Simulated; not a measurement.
# Au6In2, r2SCAN0: a self-consistent calculation at fixed positions

Program: an electronic-structure code (development build), plane waves with its own PAW datasets. The cell is strained, with displaced atoms. It was generated, and needn't be a real material.

## Input

Lengths are in Å, energies in eV and positions fractional. Keys for the starting density, mixing and convergence are left out.

```yaml
crystal:
  lattice:
    - [5.934765, 0.077872, -0.065604]
    - [0.063026, 4.754949, 0.047597]
    - [-0.057818, 0.051829, 5.421362]
  atoms:
    - { symbol: Au, position: [0.998041, 0.518862, 0.626246] }
    - { symbol: Au, position: [0.530119, 0.984407, 0.290819] }
    - { symbol: In, position: [0.938668, 0.891636, 0.363701] }
    - { symbol: In, position: [0.492145, 0.569117, 0.669992] }
    - { symbol: Au, position: [0.263478, 0.011068, 0.837175] }
    - { symbol: Au, position: [0.702702, 0.024044, 0.810743] }
    - { symbol: Au, position: [0.729623, 0.496013, 0.147789] }
    - { symbol: Au, position: [0.214772, 0.412701, 0.186866] }
kpoints:
  mp_grid: { grid: [2, 3, 2], shift: [0, 0, 0] }
magnetization:
  spin_polarized: false
scf:
  occupations: { method: fermi_dirac, width: 0.1064 }
hamiltonian:
  pseudopotentials: { kind: paw }
  xc: r2scan0
basis:
  ecutwfc: 500
```

## Result

The hybrid ran on the mesh above. Its free energy and density were then corrected to a 3×4×4 mesh, by adding the change that an r2SCAN run showed between the two meshes.

- Free energy: -90184.7473 eV per cell, -11273.0934 eV per atom (its zero depends on the PAW datasets)
- Valence electrons: 140
- k-points at the start of the run: 8
- Spin: not polarised

Electrons near each atom are the smooth valence density's integral over a sphere (radii in Å: Au 1.40, In 1.40). The spheres may overlap, only waves up to 11 Å⁻¹ are summed, and the values aren't ionic charges.

| Atom | Electrons |
|---|---|
| Au 1 | 18.06 |
| Au 2 | 18.03 |
| In 3 | 11.87 |
| In 4 | 11.48 |
| Au 5 | 17.91 |
| Au 6 | 17.96 |
| Au 7 | 17.96 |
| Au 8 | 17.86 |

Long-wave Fourier components of the smooth valence density, as its integral over the cell times exp(-iG·r), in electrons:

| h k l | d, Å | Re | Im |
|---|---|---|---|
| 1 0 0 | 5.932 | -5.22 | 6.52 |
| 0 0 1 | 5.420 | 2.85 | -1.90 |
| 0 1 0 | 4.753 | 0.78 | 2.12 |
| 1 0 -1 | 4.046 | -13.3 | -4.99 |
| 1 0 1 | 3.958 | -6.19 | 0.77 |
| 1 1 0 | 3.759 | -26.7 | 3.50 |
| 1 -1 0 | 3.662 | -10.8 | 1.60 |
| 0 1 1 | 3.609 | 1.76 | -0.10 |
| 0 1 -1 | 3.538 | 7.77 | -21.6 |
| 1 1 1 | 3.091 | 7.17 | -0.20 |
| 1 1 -1 | 3.086 | -3.50 | -19.5 |
| 1 -1 -1 | 3.076 | 2.61 | 1.54 |
| 1 -1 1 | 2.994 | 4.12 | -11.3 |
| 2 0 0 | 2.966 | -7.66 | -10.6 |

This state isn't known to be the ground state.
